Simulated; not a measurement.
# N4B2Li6, PBE: a self-consistent calculation at fixed positions

Program: an electronic-structure code (development build), plane waves with its own PAW datasets. The cell is strained, with displaced atoms. It was generated, and needn't be a real material.

## Input

Lengths are in Å, energies in eV and positions fractional. Keys for the starting density, mixing and convergence are left out.

```yaml
crystal:
  lattice:
    - [4.593959, 0.113983, -0.015294]
    - [0.113983, 4.654832, -0.091771]
    - [-0.017322, -0.10394, 5.164991]
  atoms:
    - { symbol: "N", position: [0.186335, 0.221431, 0.009406] }
    - { symbol: "N", position: [0.295737, 0.7042, 0.494944] }
    - { symbol: "N", position: [0.7925, 0.808156, 0.010184] }
    - { symbol: "N", position: [0.706487, 0.307091, 0.504485] }
    - { symbol: B, position: [0.98202, 0.998039, 0.016455] }
    - { symbol: B, position: [0.490257, 0.500385, 0.496612] }
    - { symbol: Li, position: [0.009516, 0.991879, 0.489061] }
    - { symbol: Li, position: [0.510917, 0.488395, 0.000917] }
    - { symbol: Li, position: [0.006374, 0.518486, 0.23786] }
    - { symbol: Li, position: [0.003547, 0.489768, 0.749942] }
    - { symbol: Li, position: [0.510906, 0.000326, 0.260806] }
    - { symbol: Li, position: [0.494722, 0.994382, 0.751626] }
kpoints:
  mp_grid: { grid: [4, 4, 4], shift: [0.0, 0.0, 0.0] }
magnetization:
  spin_polarized: false
scf:
  occupations: { method: fermi_dirac }
  lower_state_search: "off"
hamiltonian:
  pseudopotentials: { kind: paw }
  xc: pbe
basis:
  ecutwfc: 420
```

## Result

- Free energy: -3085.2933 eV per cell, -257.1078 eV per atom (its zero depends on the PAW datasets)
- Energy extrapolated to zero smearing: -3085.2933 eV per cell
- Valence electrons: 44
- k-points at the start of the run: 36
- Spin: not polarised

Electrons near each atom are the smooth valence density's integral over a sphere (radii in Å: N 1.02, B 1.15, Li 1.40). The spheres may overlap, only waves up to 11 Å⁻¹ are summed, and the values aren't ionic charges.

| Atom | Electrons |
|---|---|
| N 1 | 5.03 |
| N 2 | 5.25 |
| N 3 | 5.24 |
| N 4 | 5.17 |
| B 5 | 4.40 |
| B 6 | 4.84 |
| Li 7 | 3.48 |
| Li 8 | 3.11 |
| Li 9 | 3.58 |
| Li 10 | 3.39 |
| Li 11 | 3.40 |
| Li 12 | 3.25 |

Long-wave Fourier components of the smooth valence density, as its integral over the cell times exp(-iG·r), in electrons:

| h k l | d, Å | Re | Im |
|---|---|---|---|
| 0 0 1 | 5.162 | 0.00 | -1.04 |
| 0 1 0 | 4.648 | -0.43 | 0.02 |
| 1 0 0 | 4.590 | 0.47 | 0.25 |
| 0 1 -1 | 3.524 | 2.98 | -0.12 |
| 1 0 -1 | 3.439 | 4.10 | 1.08 |
| 1 0 1 | 3.421 | 4.03 | 0.28 |
| 0 1 1 | 3.388 | 3.87 | -0.90 |
| 1 1 0 | 3.349 | 0.23 | 0.34 |
| 1 -1 0 | 3.188 | -0.12 | 0.91 |
| 1 1 -1 | 2.852 | -13.3 | 0.55 |
| 1 1 1 | 2.769 | -11.6 | 0.61 |
| 1 -1 1 | 2.742 | 11.9 | 0.50 |
| 1 -1 -1 | 2.685 | 11.6 | 1.78 |
| 0 0 2 | 2.581 | 10.6 | -0.67 |

This state isn't known to be the ground state.
